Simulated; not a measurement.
# PrRh3B2, PBE: a self-consistent calculation at fixed positions

Program: an electronic-structure code (development build), plane waves with its own PAW datasets. The cell is strained, with displaced atoms. It was generated, and needn't be a real material.

## Input

Lengths are in Å, energies in eV and positions fractional. Keys for the starting density, mixing and convergence are left out.

```yaml
crystal:
  lattice:
    - [2.749068, 4.808822, 0.001335]
    - [-2.745365, 4.806684, -0.037784]
    - [0.02224, -0.011963, 3.100824]
  atoms:
    - { symbol: Pr, position: [0.000913, 0.986888, 0.995383] }
    - { symbol: Rh, position: [0.519787, 0.538505, 0.521464] }
    - { symbol: Rh, position: [0.488276, 0.990264, 0.54125] }
    - { symbol: Rh, position: [0.052652, 0.42931, 0.538939] }
    - { symbol: B, position: [0.340006, 0.348289, 0.9767] }
    - { symbol: B, position: [0.650726, 0.725684, 0.100212] }
kpoints:
  mp_grid: { grid: [4, 4, 6], shift: [0.0, 0.5, 0.0] }
magnetization:
  spin_polarized: false
scf:
  occupations: { method: fermi_dirac }
  lower_state_search: "off"
hamiltonian:
  pseudopotentials: { kind: paw }
  xc: pbe
basis:
  ecutwfc: 420
```

## Result

- Free energy: -26456.3609 eV per cell, -4409.3935 eV per atom (its zero depends on the PAW datasets)
- Energy extrapolated to zero smearing: -26456.1512 eV per cell
- Valence electrons: 70
- k-points at the start of the run: 48
- Spin: not polarised

Electrons near each atom are the smooth valence density's integral over a sphere (radii in Å: Pr 1.40, Rh 1.40, B 1.15). The spheres may overlap, only waves up to 11 Å⁻¹ are summed, and the values aren't ionic charges.

| Atom | Electrons |
|---|---|
| Pr 1 | 10.55 |
| Rh 2 | 16.62 |
| Rh 3 | 17.00 |
| Rh 4 | 16.66 |
| B 5 | 3.00 |
| B 6 | 3.33 |

Long-wave Fourier components of the smooth valence density, as the integral over the cell of the density times exp(-iG·r), in electrons:

| h k l | d, Å | Re | Im |
|---|---|---|---|
| 1 1 0 | 4.808 | -8.10 | -7.35 |
| 1 0 0 | 4.772 | -8.06 | -3.99 |
| 0 1 0 | 4.769 | -4.88 | -0.67 |
| 0 0 1 | 3.100 | -23.8 | 6.49 |
| 2 1 0 | 2.769 | -1.63 | 8.90 |
| 1 2 0 | 2.767 | -2.62 | 8.78 |
| 1 -1 0 | 2.747 | -0.19 | 8.27 |
| 0 1 -1 | 2.619 | 10.6 | 2.24 |
| 1 1 -1 | 2.615 | 12.4 | 9.27 |
| 1 0 1 | 2.610 | 14.5 | 1.24 |
| 1 1 1 | 2.597 | 13.1 | 3.32 |
| 1 0 -1 | 2.590 | 11.5 | 3.28 |
| 0 1 1 | 2.580 | 13.0 | 0.71 |
| 2 2 0 | 2.404 | 26.0 | -0.78 |

This state isn't known to be the ground state. Spin polarisation was switched off, and a magnetic state may lie much lower.
